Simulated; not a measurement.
# Ag4S6GeSn, a composed functional: a self-consistent calculation at fixed positions

Program: an electronic-structure code (development build), plane waves with its own PAW datasets. The cell is a crystal's, with a point defect. It was generated, and needn't be a real material.

## Input

Lengths are in Å, energies in eV and positions fractional. Keys for the starting density, mixing and convergence are left out.

```yaml
crystal:
  lattice:
    - [6.010488, 3.784688, -0.088192]
    - [5.970859, -3.718681, -0.211642]
    - [0.161322, -0.110632, -6.601068]
  atoms:
    - { symbol: Ag, position: [0.963312, 0.301964, 0.035137] }
    - { symbol: Ag, position: [0.012135, 0.696713, 0.520704] }
    - { symbol: Ag, position: [0.703749, 0.99427, 0.03231] }
    - { symbol: Ag, position: [0.318906, 0.988254, 0.549451] }
    - { symbol: S, position: [0.306174, 0.687762, 0.665537] }
    - { symbol: S, position: [0.66244, 0.334275, 0.173827] }
    - { symbol: S, position: [0.935674, 0.325031, 0.603158] }
    - { symbol: S, position: [0.033607, 0.664623, 0.091653] }
    - { symbol: S, position: [0.674659, 0.040301, 0.593947] }
    - { symbol: S, position: [0.326704, 0.953784, 0.103956] }
    - { symbol: Ge, position: [0.411737, 0.590691, 0.066873] }
    - { symbol: Sn, position: [0.569248, 0.444014, 0.54486] }
kpoints:
  mp_grid: { grid: [3, 3, 3], shift: [0.0, 0.0, 0.0] }
magnetization:
  spin_polarized: false
scf:
  occupations: { method: fermi_dirac }
  lower_state_search: "off"
hamiltonian:
  pseudopotentials: { kind: paw }
  xc: { exchange: r2scan, correlation: pbe }
basis:
  ecutwfc: 500
```

## Result

- Free energy: -46188.1131 eV per cell, -3849.0094 eV per atom (its zero depends on the PAW datasets)
- Energy extrapolated to zero smearing: -46188.1026 eV per cell
- Valence electrons: 140
- k-points at the start of the run: 14
- Spin: not polarised

Electrons near each atom are the smooth valence density's integral over a sphere (radii in Å: Ag 1.40, S 1.32, Ge 1.40, Sn 1.40). The spheres may overlap, only waves up to 11 Å⁻¹ are summed, and the values aren't ionic charges.

| Atom | Electrons |
|---|---|
| Ag 1 | 18.02 |
| Ag 2 | 18.00 |
| Ag 3 | 17.92 |
| Ag 4 | 18.03 |
| S 5 | 5.82 |
| S 6 | 5.76 |
| S 7 | 5.29 |
| S 8 | 5.23 |
| S 9 | 5.24 |
| S 10 | 5.21 |
| Ge 11 | 13.08 |
| Sn 12 | 12.48 |

Long-wave Fourier components of the smooth valence density, as its integral over the cell times exp(-iG·r), in electrons:

| h k l | d, Å | Re | Im |
|---|---|---|---|
| 0 0 1 | 6.592 | -0.16 | -1.54 |
| 1 0 0 | 6.390 | 0.98 | 2.48 |
| 0 1 0 | 6.321 | 1.97 | 4.83 |
| 1 1 0 | 5.985 | 12.4 | -1.40 |
| 0 1 1 | 4.692 | -2.03 | -12.7 |
| 1 0 -1 | 4.593 | -3.52 | 18.7 |
| 1 0 1 | 4.583 | 6.90 | 18.3 |
| 1 1 1 | 4.545 | 4.32 | -3.24 |
| 0 1 -1 | 4.443 | 3.40 | -19.6 |
| 1 1 -1 | 4.325 | 0.18 | 1.09 |
| 1 -1 0 | 3.750 | -27.5 | 2.38 |
| 2 1 0 | 3.540 | -45.9 | 0.67 |
| 1 2 0 | 3.505 | -57.8 | 0.23 |
| 1 -1 -1 | 3.308 | -6.42 | 53.5 |

This state isn't known to be the ground state.
